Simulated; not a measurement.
# Ag4Na4O4, a composed functional: a self-consistent calculation at fixed positions

Program: an electronic-structure code (development build), plane waves with its own PAW datasets. The cell is strained, with displaced atoms. It was generated, and needn't be a real material.

## Input

Lengths are in Å, energies in eV and positions fractional. Keys for the starting density, mixing and convergence are left out.

```yaml
crystal:
  lattice:
    - [0.086576, 0.034517, 4.533413]
    - [4.775117, -4.781269, 2.320377]
    - [4.644462, 4.73719, -2.141862]
  atoms:
    - { symbol: Ag, position: [0.167295, 0.002247, 0.316424] }
    - { symbol: Ag, position: [0.150102, 0.688387, 0.009943] }
    - { symbol: Ag, position: [0.851575, 0.012927, 0.693641] }
    - { symbol: Ag, position: [0.846957, 0.31318, 0.00768] }
    - { symbol: Na, position: [0.499217, 0.660799, 0.660113] }
    - { symbol: Na, position: [0.159345, 0.339362, 0.656332] }
    - { symbol: Na, position: [0.498953, 0.348665, 0.334053] }
    - { symbol: Na, position: [0.82942, 0.656804, 0.338122] }
    - { symbol: O, position: [0.99983, 0.30693, 0.307299] }
    - { symbol: O, position: [0.292173, 0.697574, 0.306064] }
    - { symbol: O, position: [0.001314, 0.697063, 0.690615] }
    - { symbol: O, position: [0.698199, 0.303972, 0.69775] }
kpoints:
  mp_grid: { grid: [5, 3, 3], shift: [0.5, 0.0, 0.5] }
magnetization:
  spin_polarized: false
scf:
  occupations: { method: fermi_dirac }
  lower_state_search: "off"
hamiltonian:
  pseudopotentials: { kind: paw }
  xc:
    exchange: { pbe: { weight: 1.0, kappa: 0.966, mu: 0.1032 } }
    correlation: pbe
basis:
  ecutwfc: 420
```

## Result

- Free energy: -38103.4974 eV per cell, -3175.2914 eV per atom (its zero depends on the PAW datasets)
- Energy extrapolated to zero smearing: -38103.4972 eV per cell
- Valence electrons: 136
- k-points at the start of the run: 23
- Spin: not polarised

Electrons near each atom are the smooth valence density's integral over a sphere (radii in Å: Ag 1.40, Na 1.40, O 0.95). The spheres may overlap, only waves up to 11 Å⁻¹ are summed, and the values aren't ionic charges.

| Atom | Electrons |
|---|---|
| Ag 1 | 18.19 |
| Ag 2 | 18.21 |
| Ag 3 | 18.23 |
| Ag 4 | 18.24 |
| Na 5 | 8.45 |
| Na 6 | 8.46 |
| Na 7 | 8.46 |
| Na 8 | 8.47 |
| O 9 | 5.63 |
| O 10 | 5.63 |
| O 11 | 5.57 |
| O 12 | 5.63 |

Long-wave Fourier components of the smooth valence density, as the integral over the cell of the density times exp(-iG·r), in electrons:

| h k l | d, Å | Re | Im |
|---|---|---|---|
| 0 1 0 | 6.738 | -4.52 | -1.33 |
| 0 0 1 | 6.673 | -3.97 | -1.77 |
| 0 1 -1 | 4.776 | -13.9 | -1.40 |
| 0 1 1 | 4.707 | -11.2 | 1.97 |
| 1 1 0 | 4.145 | 33.7 | -2.35 |
| 1 0 0 | 4.118 | 34.1 | -0.77 |
| 1 1 -1 | 4.069 | 32.2 | 0.22 |
| 1 0 -1 | 4.023 | 33.9 | 0.77 |
| 0 2 0 | 3.369 | -18.0 | -1.98 |
| 0 0 2 | 3.336 | -19.0 | -2.13 |
| 1 1 1 | 3.147 | -8.29 | 3.22 |
| 1 0 1 | 3.146 | -8.06 | 1.97 |
| 1 2 0 | 3.139 | -7.67 | -2.09 |
| 1 2 -1 | 3.115 | -8.99 | -3.51 |

This state isn't known to be the ground state.
